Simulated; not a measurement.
# Cr8O8Br8, a composed functional +U: a self-consistent calculation at fixed positions

Program: an electronic-structure code (development build), plane waves with its own PAW datasets. The cell is strained, with displaced atoms. It was generated, and needn't be a real material.

## Input

Lengths are in Å, energies in eV and positions fractional. Keys for the starting density, mixing and convergence are left out.

```yaml
crystal:
  lattice:
    - [7.866083, 0.054447, -0.013269]
    - [0.045553, 6.523501, 0.006781]
    - [3.941461, 3.297743, 8.515216]
  atoms:
    - { symbol: Cr, position: [0.072745, 0.056306, 0.117795] }
    - { symbol: Cr, position: [0.084394, 0.560851, 0.085258] }
    - { symbol: Cr, position: [0.602914, 0.607017, 0.083905] }
    - { symbol: Cr, position: [0.57689, 0.091837, 0.085492] }
    - { symbol: Cr, position: [0.416341, 0.427498, 0.889292] }
    - { symbol: Cr, position: [0.48476, 0.926534, 0.896857] }
    - { symbol: Cr, position: [0.915801, 0.908067, 0.900295] }
    - { symbol: Cr, position: [0.932155, 0.421429, 0.899674] }
    - { symbol: O, position: [0.151493, 0.398923, 0.944516] }
    - { symbol: O, position: [0.158941, 0.886671, 0.965901] }
    - { symbol: O, position: [0.626759, 0.880267, 0.971058] }
    - { symbol: O, position: [0.646882, 0.412573, 0.932618] }
    - { symbol: O, position: [0.333224, 0.594804, 0.04149] }
    - { symbol: O, position: [0.349899, 0.159587, 0.021441] }
    - { symbol: O, position: [0.858635, 0.090679, 0.060909] }
    - { symbol: O, position: [0.855815, 0.618542, 0.036895] }
    - { symbol: Br, position: [0.493098, 0.722984, 0.324168] }
    - { symbol: Br, position: [0.459843, 0.227599, 0.303303] }
    - { symbol: Br, position: [0.981545, 0.209221, 0.315166] }
    - { symbol: Br, position: [0.96585, 0.732665, 0.325122] }
    - { symbol: Br, position: [0.037071, 0.292649, 0.681604] }
    - { symbol: Br, position: [0.030731, 0.822197, 0.674846] }
    - { symbol: Br, position: [0.524805, 0.787187, 0.67149] }
    - { symbol: Br, position: [0.509753, 0.259416, 0.706037] }
kpoints:
  mp_grid: { grid: [3, 3, 2], shift: [0.0, 0.0, 0.0] }
magnetization:
  spin_polarized: false
scf:
  occupations: { method: tetrahedron }
  lower_state_search: "off"
hamiltonian:
  pseudopotentials: { kind: paw }
  xc: { exchange: rpbe, correlation: lyp }
  hubbard:
    projectors: all-electron-ortho-atomic
    sites: [{ species: Cr, l: d, u_eff: 1.86 }]
basis:
  ecutwfc: 420
```

## Result

- Free energy: -53920.6653 eV per cell, -2246.6944 eV per atom (its zero depends on the PAW datasets)
- Valence electrons: 216
- k-points at the start of the run: 10
- Spin: not polarised

Electrons near each atom are the smooth valence density's integral over a sphere (radii in Å: Cr 1.40, O 0.95, Br 1.40). The spheres may overlap, only waves up to 11 Å⁻¹ are summed, and the values aren't ionic charges.

| Atom | Electrons |
|---|---|
| Cr 1 | 13.77 |
| Cr 2 | 13.97 |
| Cr 3 | 14.23 |
| Cr 4 | 13.50 |
| Cr 5 | 14.47 |
| Cr 6 | 14.74 |
| Cr 7 | 13.72 |
| Cr 8 | 13.50 |
| O 9 | 5.77 |
| O 10 | 5.63 |
| O 11 | 6.14 |
| O 12 | 5.67 |
| O 13 | 5.70 |
| O 14 | 5.78 |
| O 15 | 5.66 |
| O 16 | 5.81 |
| Br 17 | 6.10 |
| Br 18 | 6.13 |
| Br 19 | 6.18 |
| Br 20 | 6.17 |
| Br 21 | 6.15 |
| Br 22 | 6.17 |
| Br 23 | 6.13 |
| Br 24 | 6.28 |

Eigenvalues of the Hubbard occupation matrices (for one spin):

- Cr 1 3d: 0.23 0.26 0.34 0.60 0.90
- Cr 2 3d: 0.25 0.27 0.33 0.54 0.89
- Cr 3 3d: 0.26 0.29 0.38 0.56 0.87
- Cr 4 3d: 0.15 0.21 0.27 0.82 0.90
- Cr 5 3d: 0.23 0.30 0.36 0.67 0.74
- Cr 6 3d: 0.25 0.34 0.40 0.42 0.96
- Cr 7 3d: 0.20 0.23 0.35 0.67 0.91
- Cr 8 3d: 0.17 0.26 0.27 0.74 0.89

Long-wave Fourier components of the smooth valence density, as its integral over the cell times exp(-iG·r), in electrons:

| h k l | d, Å | Re | Im |
|---|---|---|---|
| 0 0 1 | 8.518 | 109 | 3.71 |
| 1 0 0 | 7.150 | -0.44 | 3.09 |
| 1 0 1 | 7.132 | -2.38 | -1.27 |
| 0 1 1 | 6.096 | -2.52 | -2.85 |
| 0 1 0 | 6.088 | 0.89 | 2.30 |
| 1 1 1 | 5.056 | -11.1 | 3.25 |
| 1 -1 0 | 4.987 | 6.41 | 5.42 |
| 1 0 -1 | 4.612 | -1.61 | 8.35 |
| 1 0 2 | 4.597 | -3.83 | -3.16 |
| 1 1 0 | 4.349 | -8.92 | 5.83 |
| 1 1 2 | 4.347 | -11.1 | -1.52 |
| 1 -1 -1 | 4.311 | 1.36 | 5.73 |
| 1 -1 1 | 4.297 | -1.13 | 0.13 |
| 0 1 2 | 4.288 | -3.52 | 0.74 |

This state isn't known to be the ground state.
